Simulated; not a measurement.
# Rb2Pt3S4, Hartree-Fock: a self-consistent calculation at fixed positions

Program: an electronic-structure code (development build), plane waves with its own PAW datasets. The cell is strained, with displaced atoms. It was generated, and needn't be a real material.

## Input

Lengths are in Å, energies in eV and positions fractional. Keys for the starting density, mixing and convergence are left out.

```yaml
crystal:
  lattice:
    - [-3.108187, 5.255672, 0.001681]
    - [3.103733, -0.000563, 6.481072]
    - [3.095025, 5.247913, 0.003725]
  atoms:
    - { symbol: Rb, position: [0.37128, 0.723861, 0.657716] }
    - { symbol: Rb, position: [0.68106, 0.331609, 0.343973] }
    - { symbol: Pt, position: [0.94403, 0.00487, 0.078597] }
    - { symbol: S, position: [0.309513, 0.236274, 0.050511] }
    - { symbol: S, position: [0.949225, 0.241136, 0.72917] }
    - { symbol: S, position: [0.697206, 0.804143, 0.922924] }
    - { symbol: S, position: [0.053931, 0.740727, 0.282121] }
    - { symbol: Pt, position: [0.980461, 0.946403, 0.525015] }
    - { symbol: Pt, position: [0.517688, 0.050566, 0.995513] }
kpoints:
  mp_grid: { grid: [2, 2, 2], shift: [0, 0, 0] }
magnetization:
  spin_polarized: false
scf:
  occupations: { method: fermi_dirac }
hamiltonian:
  pseudopotentials: { kind: paw }
  xc: hf
basis:
  ecutwfc: 420
```

## Result

The hybrid ran on the mesh above. Its free energy and density were then corrected to a 4×3×4 mesh, by adding the change that a PBE run showed between the two meshes.

- Free energy: -47182.9730 eV per cell, -5242.5526 eV per atom (its zero depends on the PAW datasets)
- Valence electrons: 96
- k-points at the start of the run: 8
- Spin: not polarised

Electrons near each atom are the smooth valence density's integral over a sphere (radii in Å: Rb 1.40, Pt 1.40, S 1.32). The spheres may overlap, only waves up to 11 Å⁻¹ are summed, and the values aren't ionic charges.

| Atom | Electrons |
|---|---|
| Rb 1 | 7.48 |
| Rb 2 | 7.47 |
| Pt 3 | 17.13 |
| S 4 | 5.99 |
| S 5 | 5.61 |
| S 6 | 6.11 |
| S 7 | 5.54 |
| Pt 8 | 17.47 |
| Pt 9 | 17.73 |

Long-wave Fourier components of the smooth valence density, as its integral over the cell times exp(-iG·r), in electrons:

| h k l | d, Å | Re | Im |
|---|---|---|---|
| 0 1 0 | 6.480 | 43.5 | 0.36 |
| 1 0 1 | 5.252 | -12.9 | -2.83 |
| 1 -1 0 | 4.943 | 10.8 | 0.30 |
| 1 0 0 | 4.943 | 12.0 | 9.69 |
| 0 1 1 | 4.936 | 11.9 | -12.6 |
| 0 0 1 | 4.932 | 12.9 | -3.52 |
| 1 1 1 | 4.082 | -15.0 | 0.64 |
| 1 -1 1 | 4.078 | -18.3 | 1.77 |
| 1 -2 0 | 3.360 | 17.9 | -4.09 |
| 1 1 0 | 3.360 | 15.5 | 12.2 |
| 0 2 1 | 3.359 | 12.7 | -21.1 |
| 0 1 -1 | 3.356 | 17.8 | -7.34 |
| 0 2 0 | 3.240 | 12.1 | 2.73 |
| 1 -1 -1 | 3.102 | 4.50 | 7.34 |

This state isn't known to be the ground state.
